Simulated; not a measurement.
# H2Lu, HSE06: a self-consistent calculation at fixed positions

Program: an electronic-structure code (development build), plane waves with its own PAW datasets. The cell is a known structure type with other elements put in, at an estimated volume. It was generated, and needn't be a real material.

## Input

Lengths are in Å, energies in eV and positions fractional. Keys for the starting density, mixing and convergence are left out.

```yaml
crystal:
  lattice:
    - [0.0, 2.655495, 2.655495]
    - [2.655495, 0.0, 2.655495]
    - [2.655495, 2.655495, 0.0]
  atoms:
    - { symbol: H, position: [0.25, 0.25, 0.25] }
    - { symbol: H, position: [0.75, 0.75, 0.75] }
    - { symbol: Lu, position: [0.0, 0.0, 0.0] }
kpoints:
  mp_grid: { grid: [4, 4, 4], shift: [0, 0, 0] }
magnetization:
  spin_polarized: false
scf:
  occupations: { method: cold, width: 0.065 }
hamiltonian:
  pseudopotentials: { kind: paw }
  xc: hse06
basis:
  ecutwfc: 420
```

## Result

The hybrid ran on the mesh above. Its free energy and density were then corrected to a 6×6×6 mesh, by adding the change that a PBE run showed between the two meshes.

- Free energy: -14765.9164 eV per cell, -4921.9721 eV per atom (its zero depends on the PAW datasets)
- Valence electrons: 27
- k-points at the start of the run: 8
- Spin: not polarised

Electrons near each atom are the smooth valence density's integral over a sphere (radii in Å: H 0.66, Lu 1.40). The spheres may overlap, only waves up to 11 Å⁻¹ are summed, and the values aren't ionic charges.

| Atom | Electrons |
|---|---|
| H 1 | 0.67 |
| H 2 | 0.67 |
| Lu 3 | 22.75 |

Long-wave Fourier components of the smooth valence density, as its integral over the cell times exp(-iG·r), in electrons:

| h k l | d, Å | Re | Im |
|---|---|---|---|
| 0 0 1 | 3.066 | 17.3 | 0.00 |
| 0 1 0 | 3.066 | 17.3 | 0.00 |
| 1 0 0 | 3.066 | 17.3 | 0.00 |
| 1 1 1 | 3.066 | 17.3 | 0.00 |
| 0 1 1 | 2.655 | 14.6 | 0.00 |
| 1 0 1 | 2.655 | 14.6 | 0.00 |
| 1 1 0 | 2.655 | 14.6 | 0.00 |
| 1 2 1 | 1.878 | 12.6 | 0.00 |
| 2 1 1 | 1.878 | 12.6 | 0.00 |
| 0 1 -1 | 1.878 | 12.6 | 0.00 |
| 1 0 -1 | 1.878 | 12.6 | 0.00 |
| 1 1 2 | 1.878 | 12.6 | 0.00 |
| 1 -1 0 | 1.878 | 12.6 | 0.00 |
| 0 1 2 | 1.601 | 9.54 | 0.00 |

This state isn't known to be the ground state.
